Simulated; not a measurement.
# PaNa3F8, a composed functional: a self-consistent calculation at fixed positions

Program: an electronic-structure code (development build), plane waves with its own PAW datasets. The cell matches entry 4337364 of the Crystallography Open Database, at 0.973 times its volume per atom.

## Input

Lengths are in Å, energies in eV and positions fractional. Keys for the starting density, mixing and convergence are left out.

```yaml
crystal:
  lattice:
    - [0.0, 5.391546, 0.0]
    - [5.391546, 0.0, 0.0]
    - [2.695773, 2.695773, -5.374306]
  atoms:
    - { symbol: Pa, position: [0.0, 0.0, 0.0] }
    - { symbol: Na, position: [0.25, 0.75, 0.5] }
    - { symbol: Na, position: [0.75, 0.25, 0.5] }
    - { symbol: Na, position: [0.5, 0.5, 0.0] }
    - { symbol: F, position: [0.35021, 0.35021, 0.76618] }
    - { symbol: F, position: [0.35021, 0.88361, 0.76618] }
    - { symbol: F, position: [0.88361, 0.88361, 0.76618] }
    - { symbol: F, position: [0.88361, 0.35021, 0.76618] }
    - { symbol: F, position: [0.64979, 0.11639, 0.23382] }
    - { symbol: F, position: [0.64979, 0.64979, 0.23382] }
    - { symbol: F, position: [0.11639, 0.64979, 0.23382] }
    - { symbol: F, position: [0.11639, 0.11639, 0.23382] }
kpoints:
  mp_grid: { grid: [4, 4, 4], shift: [0.0, 0.0, 0.5] }
magnetization:
  spin_polarized: false
scf:
  occupations: { method: cold, width: 0.0115 }
  lower_state_search: "off"
hamiltonian:
  pseudopotentials: { kind: paw }
  xc: { exchange: { rpw86: 0.16, slater: 0.84 }, correlation: pbe }
basis:
  ecutwfc: 420
```

## Result

- Free energy: -23980.4276 eV per cell, -1998.3690 eV per atom (its zero depends on the PAW datasets)
- Energy extrapolated to zero smearing: -23980.4276 eV per cell
- Valence electrons: 96
- k-points at the start of the run: 11
- Spin: not polarised

Electrons near each atom are the smooth valence density's integral over a sphere (radii in Å: Pa 1.40, Na 1.40, F 0.96). The spheres may overlap, only waves up to 11 Å⁻¹ are summed, and the values aren't ionic charges.

| Atom | Electrons |
|---|---|
| Pa 1 | 9.96 |
| Na 2 | 8.37 |
| Na 3 | 8.37 |
| Na 4 | 8.37 |
| F 5 | 6.70 |
| F 6 | 6.70 |
| F 7 | 6.70 |
| F 8 | 6.70 |
| F 9 | 6.70 |
| F 10 | 6.70 |
| F 11 | 6.70 |
| F 12 | 6.70 |

Long-wave Fourier components of the smooth valence density, as its integral over the cell times exp(-iG·r), in electrons:

| h k l | d, Å | Re | Im |
|---|---|---|---|
| 0 0 1 | 5.374 | 6.31 | 0.00 |
| 0 1 0 | 4.819 | 4.48 | 0.00 |
| 0 1 1 | 4.819 | 4.48 | 0.00 |
| 1 0 0 | 4.819 | 4.48 | 0.00 |
| 1 0 1 | 4.819 | 4.48 | 0.00 |
| 1 1 1 | 3.812 | -0.22 | 0.00 |
| 1 -1 0 | 3.812 | -0.22 | 0.00 |
| 1 1 0 | 3.110 | 25.3 | 0.00 |
| 1 1 2 | 3.110 | 25.3 | 0.00 |
| 1 -1 1 | 3.110 | 25.3 | 0.00 |
| 1 -1 -1 | 3.110 | 25.3 | 0.00 |
| 0 1 2 | 2.984 | -4.78 | 0.00 |
| 0 1 -1 | 2.984 | -4.78 | 0.00 |
| 1 0 2 | 2.984 | -4.78 | 0.00 |

This state isn't known to be the ground state.
